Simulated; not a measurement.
# CuZr2, HSE06: a self-consistent calculation at fixed positions

Program: an electronic-structure code (development build), plane waves with its own PAW datasets. The cell is strained, with displaced atoms. It was generated, and needn't be a real material.

## Input

Lengths are in Å, energies in eV and positions fractional. Keys for the starting density, mixing and convergence are left out.

```yaml
crystal:
  lattice:
    - [-0.029812, 3.328593, 0.000896]
    - [3.313517, -0.029812, -0.013306]
    - [1.664956, 1.647834, -5.801875]
  atoms:
    - { symbol: Cu, position: [0.014301, 0.976922, 0.015524], spin: 1.0 }
    - { symbol: Zr, position: [0.287178, 0.302191, 0.342589], spin: 0.0 }
    - { symbol: Zr, position: [0.59891, 0.659073, 0.662072], spin: 0.0 }
kpoints:
  mp_grid: { grid: [3, 3, 2], shift: [0, 0, 0] }
magnetization:
  spin_polarized: true
scf:
  occupations: { method: fermi_dirac, width: 0.0132 }
hamiltonian:
  pseudopotentials: { kind: paw }
  xc: hse06
basis:
  ecutwfc: 420
```

## Result

The hybrid ran on the mesh above. Its free energy and density were then corrected to a 6×6×3 mesh, by adding the change that a PBE run showed between the two meshes.

- Free energy: -14996.0879 eV per cell, -4998.6960 eV per atom (its zero depends on the PAW datasets)
- Valence electrons: 43
- k-points at the start of the run: 10
- Spin: collinear
- Total spin moment of the cell: about 0.0 μB

Electrons near each atom are the smooth valence density's integral over a sphere (radii in Å: Cu 1.40, Zr 1.40). The spheres may overlap, only waves up to 11 Å⁻¹ are summed, and the values aren't ionic charges. The spin moments are the program's own, from other spheres that don't overlap.

| Atom | Electrons | Spin moment, μB |
|---|---|---|
| Cu 1 | 18.35 | 0.05 |
| Zr 2 | 9.99 | 0.05 |
| Zr 3 | 9.97 | 0.05 |

Long-wave Fourier components of the smooth valence density, as its integral over the cell times exp(-iG·r), in electrons:

| h k l | d, Å | Re | Im |
|---|---|---|---|
| 0 0 1 | 5.795 | 7.02 | -1.56 |
| 1 0 0 | 3.199 | 8.46 | -3.82 |
| 1 0 1 | 3.199 | 10.1 | -4.51 |
| 0 1 1 | 3.192 | 8.51 | 0.02 |
| 0 1 0 | 3.179 | 9.53 | 1.51 |
| 0 0 2 | 2.898 | 9.55 | -2.66 |
| 0 1 2 | 2.525 | 22.6 | 0.19 |
| 1 0 -1 | 2.522 | 22.0 | 3.47 |
| 1 0 2 | 2.521 | 21.4 | -0.82 |
| 0 1 -1 | 2.505 | 21.9 | 4.43 |
| 1 -1 0 | 2.369 | 20.6 | -1.04 |
| 1 1 1 | 2.327 | 20.0 | 3.14 |
| 1 -1 -1 | 2.198 | 9.20 | -2.42 |
| 1 -1 1 | 2.189 | 6.90 | -5.02 |

This state isn't known to be the ground state.
